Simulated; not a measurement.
# LaB, r2SCAN: a self-consistent calculation at fixed positions

Program: an electronic-structure code (development build), plane waves with its own PAW datasets. The cell is a known structure type with other elements put in, at an estimated volume. It was generated, and needn't be a real material.

## Input

Lengths are in Å, energies in eV and positions fractional. Keys for the starting density, mixing and convergence are left out.

```yaml
crystal:
  lattice:
    - [3.439723, 0.0, 0.0]
    - [0.0, 3.439723, 0.0]
    - [0.0, 0.0, 3.439723]
  atoms:
    - { symbol: La, position: [0.5, 0.5, 0.5] }
    - { symbol: B, position: [0.0, 0.0, 0.0] }
kpoints:
  mp_grid: { grid: [5, 5, 5], shift: [0.5, 0.5, 0.5] }
magnetization:
  spin_polarized: false
scf:
  occupations: { method: fermi_dirac }
  lower_state_search: "off"
hamiltonian:
  pseudopotentials: { kind: paw }
  xc: r2scan
basis:
  ecutwfc: 500
```

## Result

- Free energy: -6420.4810 eV per cell, -3210.2405 eV per atom (its zero depends on the PAW datasets)
- Energy extrapolated to zero smearing: -6420.4502 eV per cell
- Valence electrons: 14
- k-points at the start of the run: 10
- Spin: not polarised

Electrons near each atom are the smooth valence density's integral over a sphere (radii in Å: La 1.40, B 1.15). The spheres may overlap, only waves up to 11 Å⁻¹ are summed, and the values aren't ionic charges.

| Atom | Electrons |
|---|---|
| La 1 | 8.29 |
| B 2 | 2.37 |

Long-wave Fourier components of the smooth valence density, as its integral over the cell times exp(-iG·r), in electrons:

| h k l | d, Å | Re | Im |
|---|---|---|---|
| 0 0 1 | 3.440 | -3.23 | 0.00 |
| 0 1 0 | 3.440 | -3.23 | 0.00 |
| 1 0 0 | 3.440 | -3.23 | 0.00 |
| 0 1 1 | 2.432 | 3.37 | 0.00 |
| 0 1 -1 | 2.432 | 3.37 | 0.00 |
| 1 0 1 | 2.432 | 3.37 | 0.00 |
| 1 0 -1 | 2.432 | 3.37 | 0.00 |
| 1 1 0 | 2.432 | 3.37 | 0.00 |
| 1 -1 0 | 2.432 | 3.37 | 0.00 |
| 1 1 1 | 1.986 | -1.14 | 0.00 |
| 1 1 -1 | 1.986 | -1.14 | 0.00 |
| 1 -1 1 | 1.986 | -1.14 | 0.00 |
| 1 -1 -1 | 1.986 | -1.14 | 0.00 |
| 0 0 2 | 1.720 | 0.78 | 0.00 |

This state isn't known to be the ground state.
